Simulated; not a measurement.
# Rb2KF5V, a composed functional: a self-consistent calculation at fixed positions

Program: an electronic-structure code (development build), plane waves with its own PAW datasets. The cell is a crystal's, with a point defect. It was generated, and needn't be a real material.

## Input

Lengths are in Å, energies in eV and positions fractional. Keys for the starting density, mixing and convergence are left out.

```yaml
crystal:
  lattice:
    - [0.172918, 4.371862, 4.304966]
    - [4.387388, 0.137965, 4.339919]
    - [4.45587, 4.475297, 0.069484]
  atoms:
    - { symbol: Rb, position: [0.266315, 0.255433, 0.239265] }
    - { symbol: Rb, position: [0.757475, 0.732948, 0.754902] }
    - { symbol: K, position: [0.490218, 0.508908, 0.504076] }
    - { symbol: F, position: [0.765324, 0.216291, 0.233335] }
    - { symbol: F, position: [0.202325, 0.782256, 0.229317] }
    - { symbol: F, position: [0.225797, 0.766806, 0.770281] }
    - { symbol: F, position: [0.771448, 0.228054, 0.783952] }
    - { symbol: F, position: [0.222918, 0.223003, 0.766677] }
    - { symbol: V, position: [0.987697, 0.990456, 0.007541] }
kpoints:
  mp_grid: { grid: [4, 4, 4], shift: [0.0, 0.5, 0.0] }
magnetization:
  spin_polarized: false
scf:
  occupations: { method: methfessel_paxton, width: 0.07 }
  lower_state_search: "off"
hamiltonian:
  pseudopotentials: { kind: paw }
  xc: { exchange: r2scan, correlation: pbe }
total_charge: -2
basis:
  ecutwfc: 500
```

## Result

- Free energy: -15055.2245 eV per cell, -1672.8027 eV per atom (its zero depends on the PAW datasets)
- Energy extrapolated to zero smearing: -15055.2229 eV per cell
- Valence electrons: 77
- k-points at the start of the run: 32
- Spin: not polarised

Electrons near each atom are the smooth valence density's integral over a sphere (radii in Å: Rb 1.40, K 1.40, F 0.96, V 1.40). The spheres may overlap, only waves up to 11 Å⁻¹ are summed, and the values aren't ionic charges.

| Atom | Electrons |
|---|---|
| Rb 1 | 7.55 |
| Rb 2 | 7.54 |
| K 3 | 8.09 |
| F 4 | 6.81 |
| F 5 | 6.82 |
| F 6 | 6.81 |
| F 7 | 6.82 |
| F 8 | 6.81 |
| V 9 | 13.02 |

Long-wave Fourier components of the smooth valence density, as its integral over the cell times exp(-iG·r), in electrons:

| h k l | d, Å | Re | Im |
|---|---|---|---|
| 1 1 1 | 5.140 | 10.8 | -4.70 |
| 0 0 1 | 5.030 | 8.94 | 5.65 |
| 0 1 0 | 4.928 | 8.21 | -5.00 |
| 1 0 0 | 4.875 | 8.90 | -5.32 |
| 1 0 1 | 4.349 | 12.7 | 1.38 |
| 0 1 1 | 4.329 | 12.1 | -2.06 |
| 1 1 0 | 4.287 | 23.7 | 1.55 |
| 1 1 2 | 3.157 | 7.31 | 0.62 |
| 1 2 1 | 3.083 | 17.3 | -2.72 |
| 2 1 1 | 3.064 | 17.7 | -1.13 |
| 0 1 -1 | 3.042 | 17.1 | 0.14 |
| 1 0 -1 | 3.010 | 16.4 | 0.27 |
| 1 -1 0 | 2.987 | 6.28 | -1.10 |
| 2 1 2 | 2.670 | 0.18 | -4.18 |

This state isn't known to be the ground state.
